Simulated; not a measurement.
# Pd4Se8, a composed functional: a self-consistent calculation at fixed positions

Program: an electronic-structure code (development build), plane waves with its own PAW datasets. The cell is strained, with displaced atoms. It was generated, and needn't be a real material.

## Input

Lengths are in Å, energies in eV and positions fractional. Keys for the starting density, mixing and convergence are left out.

```yaml
crystal:
  lattice:
    - [5.708696, -0.027023, -0.006432]
    - [-0.027401, 5.800435, -0.0019]
    - [-0.008624, -0.002512, 7.642104]
  atoms:
    - { symbol: Pd, position: [0.021344, 0.989838, 0.984398] }
    - { symbol: Pd, position: [0.502175, 0.000917, 0.507185] }
    - { symbol: Pd, position: [0.501811, 0.50674, 0.006366] }
    - { symbol: Pd, position: [0.999388, 0.478787, 0.492751] }
    - { symbol: Se, position: [0.388797, 0.372098, 0.418464] }
    - { symbol: Se, position: [0.103087, 0.610054, 0.926704] }
    - { symbol: Se, position: [0.897298, 0.11165, 0.589788] }
    - { symbol: Se, position: [0.620868, 0.889537, 0.095463] }
    - { symbol: Se, position: [0.611627, 0.618625, 0.573988] }
    - { symbol: Se, position: [0.894105, 0.379924, 0.097612] }
    - { symbol: Se, position: [0.108219, 0.883036, 0.403646] }
    - { symbol: Se, position: [0.384275, 0.123711, 0.913006] }
kpoints:
  mp_grid: { grid: [3, 3, 3], shift: [0.0, 0.5, 0.5] }
magnetization:
  spin_polarized: false
scf:
  occupations: { method: gaussian, width: 0.0127 }
  lower_state_search: "off"
hamiltonian:
  pseudopotentials: { kind: paw }
  xc: { exchange: r2scan, correlation: pbe }
basis:
  ecutwfc: 500
```

## Result

- Free energy: -71764.9737 eV per cell, -5980.4145 eV per atom (its zero depends on the PAW datasets)
- Energy extrapolated to zero smearing: -71764.9737 eV per cell
- Valence electrons: 200
- k-points at the start of the run: 14
- Spin: not polarised

Electrons near each atom are the smooth valence density's integral over a sphere (radii in Å: Pd 1.40, Se 1.40). The spheres may overlap, only waves up to 11 Å⁻¹ are summed, and the values aren't ionic charges.

| Atom | Electrons |
|---|---|
| Pd 1 | 17.61 |
| Pd 2 | 17.55 |
| Pd 3 | 17.47 |
| Pd 4 | 17.54 |
| Se 5 | 15.35 |
| Se 6 | 15.39 |
| Se 7 | 15.29 |
| Se 8 | 15.14 |
| Se 9 | 15.30 |
| Se 10 | 15.25 |
| Se 11 | 15.17 |
| Se 12 | 15.28 |

Long-wave Fourier components of the smooth valence density, as the integral over the cell of the density times exp(-iG·r), in electrons:

| h k l | d, Å | Re | Im |
|---|---|---|---|
| 0 0 1 | 7.642 | -0.64 | -2.78 |
| 0 1 0 | 5.800 | 0.94 | -2.28 |
| 1 0 0 | 5.708 | 2.05 | -1.49 |
| 0 1 -1 | 4.622 | -2.06 | -0.45 |
| 0 1 1 | 4.619 | 0.70 | 6.51 |
| 1 0 -1 | 4.578 | 0.71 | -2.51 |
| 1 0 1 | 4.569 | 3.04 | -2.73 |
| 1 -1 0 | 4.088 | 2.29 | -0.83 |
| 1 1 0 | 4.050 | -2.31 | -2.08 |
| 0 0 2 | 3.821 | 98.9 | 0.29 |
| 1 -1 -1 | 3.606 | 4.77 | -6.04 |
| 1 -1 1 | 3.603 | 5.38 | -0.96 |
| 1 1 -1 | 3.581 | 6.37 | 1.13 |
| 1 1 1 | 3.575 | 6.42 | 3.00 |

This state isn't known to be the ground state.
